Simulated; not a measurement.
# LiEu5Os2, PBE: a self-consistent calculation at fixed positions

Program: an electronic-structure code (development build), plane waves with its own PAW datasets. The cell is a known structure type with other elements put in, at an estimated volume. It was generated, and needn't be a real material.

## Input

Lengths are in Å, energies in eV and positions fractional. Keys for the starting density, mixing and convergence are left out.

```yaml
crystal:
  lattice:
    - [3.91550067, 3.45769371, 0.0]
    - [3.91550067, -3.45769371, 0.0]
    - [0.15293156, 0.0, -7.4245593]
  atoms:
    - { symbol: Li, position: [0.907, 0.093, 0.0] }
    - { symbol: Eu, position: [0.916, 0.084, 0.5] }
    - { symbol: Os, position: [0.88, 0.58, 0.763] }
    - { symbol: Os, position: [0.42, 0.12, 0.237] }
    - { symbol: Eu, position: [0.369, 0.631, 0.0] }
    - { symbol: Eu, position: [0.383, 0.617, 0.5] }
    - { symbol: Eu, position: [0.867, 0.563, 0.232] }
    - { symbol: Eu, position: [0.437, 0.133, 0.768] }
kpoints:
  mp_grid: { grid: [4, 4, 3], shift: [0.0, 0.0, 0.0] }
magnetization:
  spin_polarized: true
scf:
  occupations: { method: fermi_dirac }
hamiltonian:
  pseudopotentials: { kind: paw }
  xc: pbe
basis:
  ecutwfc: 420
```

## Result

- Free energy: -66803.4769 eV per cell, -8350.4346 eV per atom (its zero depends on the PAW datasets)
- Energy extrapolated to zero smearing: -66803.2734 eV per cell
- Valence electrons: 120
- k-points at the start of the run: 17
- Spin: collinear
- Total spin moment of the cell: about 34.7 μB

Electrons near each atom are the smooth valence density's integral over a sphere (radii in Å: Li 1.40, Eu 1.40, Os 1.40). The spheres may overlap, only waves up to 11 Å⁻¹ are summed, and the values aren't ionic charges. The spin moments are the program's own, from other spheres that don't overlap.

| Atom | Electrons | Spin moment, μB |
|---|---|---|
| Li 1 | 2.67 | 0.05 |
| Eu 2 | 14.90 | 6.79 |
| Os 3 | 14.52 | -0.61 |
| Os 4 | 14.52 | -0.61 |
| Eu 5 | 14.95 | 6.77 |
| Eu 6 | 14.91 | 6.80 |
| Eu 7 | 14.91 | 6.84 |
| Eu 8 | 14.91 | 6.84 |

Long-wave Fourier components of the smooth valence density, as its integral over the cell times exp(-iG·r), in electrons:

| h k l | d, Å | Re | Im |
|---|---|---|---|
| 0 0 1 | 7.425 | -6.67 | 0.00 |
| 0 1 0 | 5.183 | -11.0 | 3.35 |
| 1 0 0 | 5.183 | -11.0 | -3.35 |
| 0 1 1 | 4.277 | -8.73 | 5.43 |
| 1 0 1 | 4.277 | -8.73 | -5.43 |
| 0 1 -1 | 4.223 | -8.40 | 4.72 |
| 1 0 -1 | 4.223 | -8.40 | -4.72 |
| 1 1 0 | 3.915 | -5.88 | 0.00 |
| 0 0 2 | 3.712 | -7.56 | 0.00 |
| 1 1 1 | 3.493 | -16.8 | 0.00 |
| 1 -1 0 | 3.458 | -7.18 | -7.23 |
| 1 1 -1 | 3.434 | -8.59 | 0.00 |
| 1 -1 1 | 3.135 | -7.18 | -10.6 |
| 1 -1 -1 | 3.135 | -7.18 | -10.6 |

This state isn't known to be the ground state.
